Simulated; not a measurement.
# Dy4Fe8, PBE +U: a self-consistent calculation at fixed positions

Program: an electronic-structure code (development build), plane waves with its own PAW datasets. The cell is a known structure type with other elements put in, at an estimated volume. It was generated, and needn't be a real material.

## Input

Lengths are in Å, energies in eV and positions fractional. Keys for the starting density, mixing and convergence are left out.

```yaml
crystal:
  lattice:
    - [0.0, 7.31213608, 7.31213608]
    - [3.65606804, 0.0, 3.65606804]
    - [3.65606804, 3.65606804, 0.0]
  atoms:
    - { symbol: Dy, position: [0.0, 0.0, 0.0], spin: 5.0 }
    - { symbol: Dy, position: [0.5, 0.0, 0.0], spin: 5.0 }
    - { symbol: Dy, position: [0.125, 0.25, 0.25], spin: 5.0 }
    - { symbol: Dy, position: [0.625, 0.25, 0.25], spin: 5.0 }
    - { symbol: Fe, position: [0.3125, 0.625, 0.625], spin: 4.0 }
    - { symbol: Fe, position: [0.8125, 0.625, 0.625], spin: 4.0 }
    - { symbol: Fe, position: [0.0625, 0.625, 0.625], spin: 4.0 }
    - { symbol: Fe, position: [0.5625, 0.625, 0.625], spin: 4.0 }
    - { symbol: Fe, position: [0.3125, 0.625, 0.125], spin: 4.0 }
    - { symbol: Fe, position: [0.8125, 0.625, 0.125], spin: 4.0 }
    - { symbol: Fe, position: [0.3125, 0.125, 0.625], spin: 4.0 }
    - { symbol: Fe, position: [0.8125, 0.125, 0.625], spin: 4.0 }
kpoints:
  mp_grid: { grid: [2, 4, 4], shift: [0.5, 0.0, 0.0] }
magnetization:
  spin_polarized: true
scf:
  occupations: { method: fermi_dirac }
hamiltonian:
  pseudopotentials: { kind: paw }
  xc: pbe
  hubbard:
    projectors: all-electron-ortho-atomic
    sites:
      - { species: Dy, l: f, u_eff: 6.01 }
      - { species: Fe, l: d, u_eff: 3.49 }
basis:
  ecutwfc: 420
```

## Result

- Free energy: -78244.6005 eV per cell, -6520.3834 eV per atom (its zero depends on the PAW datasets)
- Energy extrapolated to zero smearing: -78244.4477 eV per cell
- Valence electrons: 208
- k-points at the start of the run: 16 (the crystal's symmetry wasn't imposed)
- Spin: collinear

Electrons near each atom are the smooth valence density's integral over a sphere (radii in Å: Dy 1.40, Fe 1.40). The spheres may overlap, only waves up to 11 Å⁻¹ are summed, and the values aren't ionic charges. The spin moments are the program's own, from other spheres that don't overlap.

| Atom | Electrons | Spin moment, μB |
|---|---|---|
| Dy 1 | 17.97 | 5.50 |
| Dy 2 | 17.97 | 5.50 |
| Dy 3 | 17.97 | 5.50 |
| Dy 4 | 17.97 | 5.50 |
| Fe 5 | 15.69 | -2.66 |
| Fe 6 | 15.69 | -2.66 |
| Fe 7 | 15.69 | -2.69 |
| Fe 8 | 15.69 | -2.69 |
| Fe 9 | 15.69 | -2.67 |
| Fe 10 | 15.69 | -2.67 |
| Fe 11 | 15.69 | -2.66 |
| Fe 12 | 15.69 | -2.66 |

Long-wave Fourier components of the smooth valence density, as its integral over the cell times exp(-iG·r), in electrons:

| h k l | d, Å | Re | Im |
|---|---|---|---|
| 0 0 1 | 4.222 | -7.13 | 7.14 |
| 0 1 0 | 4.222 | -7.14 | 7.14 |
| 2 0 0 | 4.222 | -7.12 | 7.12 |
| 2 1 1 | 4.222 | -7.14 | -7.13 |
| 0 1 -1 | 2.585 | 44.4 | 0.00 |
| 2 0 -1 | 2.585 | 44.4 | 0.00 |
| 2 1 2 | 2.585 | 44.4 | 0.00 |
| 2 2 1 | 2.585 | 44.4 | 0.00 |
| 2 -1 0 | 2.585 | 44.4 | 0.00 |
| 4 1 1 | 2.585 | 44.4 | 0.00 |
| 0 1 2 | 2.205 | 44.9 | 44.9 |
| 0 2 1 | 2.205 | 44.9 | 44.9 |
| 2 0 2 | 2.205 | 45.0 | 44.9 |
| 2 1 -1 | 2.205 | 44.9 | -44.9 |

This state isn't known to be the ground state. An open f shell has many self-consistent states, and a run often ends in a higher one.
